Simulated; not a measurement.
# Cl4Tb2, PBE: a self-consistent calculation at fixed positions

Program: an electronic-structure code (development build), plane waves with its own PAW datasets. The cell is a known structure type with other elements put in, at an estimated volume. It was generated, and needn't be a real material.

## Input

Lengths are in Å, energies in eV and positions fractional. Keys for the starting density, mixing and convergence are left out.

```yaml
crystal:
  lattice:
    - [0.0, 4.232898, 4.232898]
    - [4.232898, 0.0, 4.232898]
    - [4.232898, 4.232898, 0.0]
  atoms:
    - { symbol: Cl, position: [0.625, 0.625, 0.625] }
    - { symbol: Cl, position: [0.125, 0.625, 0.625] }
    - { symbol: Cl, position: [0.625, 0.625, 0.125] }
    - { symbol: Cl, position: [0.625, 0.125, 0.625] }
    - { symbol: Tb, position: [0.0, 0.0, 0.0] }
    - { symbol: Tb, position: [0.25, 0.25, 0.25] }
kpoints:
  mp_grid: { grid: [4, 4, 4], shift: [0.0, 0.0, 0.0] }
magnetization:
  spin_polarized: false
scf:
  occupations: { method: fermi_dirac, width: 0.0995 }
  lower_state_search: "off"
hamiltonian:
  pseudopotentials: { kind: paw }
  xc: pbe
basis:
  ecutwfc: 420
```

## Result

- Free energy: -24200.4868 eV per cell, -4033.4145 eV per atom (its zero depends on the PAW datasets)
- Energy extrapolated to zero smearing: -24199.6020 eV per cell
- Valence electrons: 66
- k-points at the start of the run: 8
- Spin: not polarised

Electrons near each atom are the smooth valence density's integral over a sphere (radii in Å: Cl 1.28, Tb 1.40). The spheres may overlap, only waves up to 11 Å⁻¹ are summed, and the values aren't ionic charges.

| Atom | Electrons |
|---|---|
| Cl 1 | 6.18 |
| Cl 2 | 6.18 |
| Cl 3 | 6.18 |
| Cl 4 | 6.18 |
| Tb 5 | 16.72 |
| Tb 6 | 16.72 |

Long-wave Fourier components of the smooth valence density, as its integral over the cell times exp(-iG·r), in electrons:

| h k l | d, Å | Re | Im |
|---|---|---|---|
| 0 0 1 | 4.888 | 7.23 | -7.23 |
| 0 1 0 | 4.888 | 7.23 | -7.23 |
| 1 0 0 | 4.888 | 7.23 | -7.23 |
| 1 1 1 | 4.888 | 7.23 | 7.23 |
| 0 1 -1 | 2.993 | 23.4 | 0.00 |
| 1 0 -1 | 2.993 | 23.4 | 0.00 |
| 1 1 2 | 2.993 | 23.4 | 0.00 |
| 1 2 1 | 2.993 | 23.4 | 0.00 |
| 1 -1 0 | 2.993 | 23.4 | 0.00 |
| 2 1 1 | 2.993 | 23.4 | 0.00 |
| 0 1 2 | 2.553 | 14.1 | 14.1 |
| 0 2 1 | 2.553 | 14.1 | 14.1 |
| 1 0 2 | 2.553 | 14.1 | 14.1 |
| 1 1 -1 | 2.553 | 14.1 | -14.1 |

This state isn't known to be the ground state.
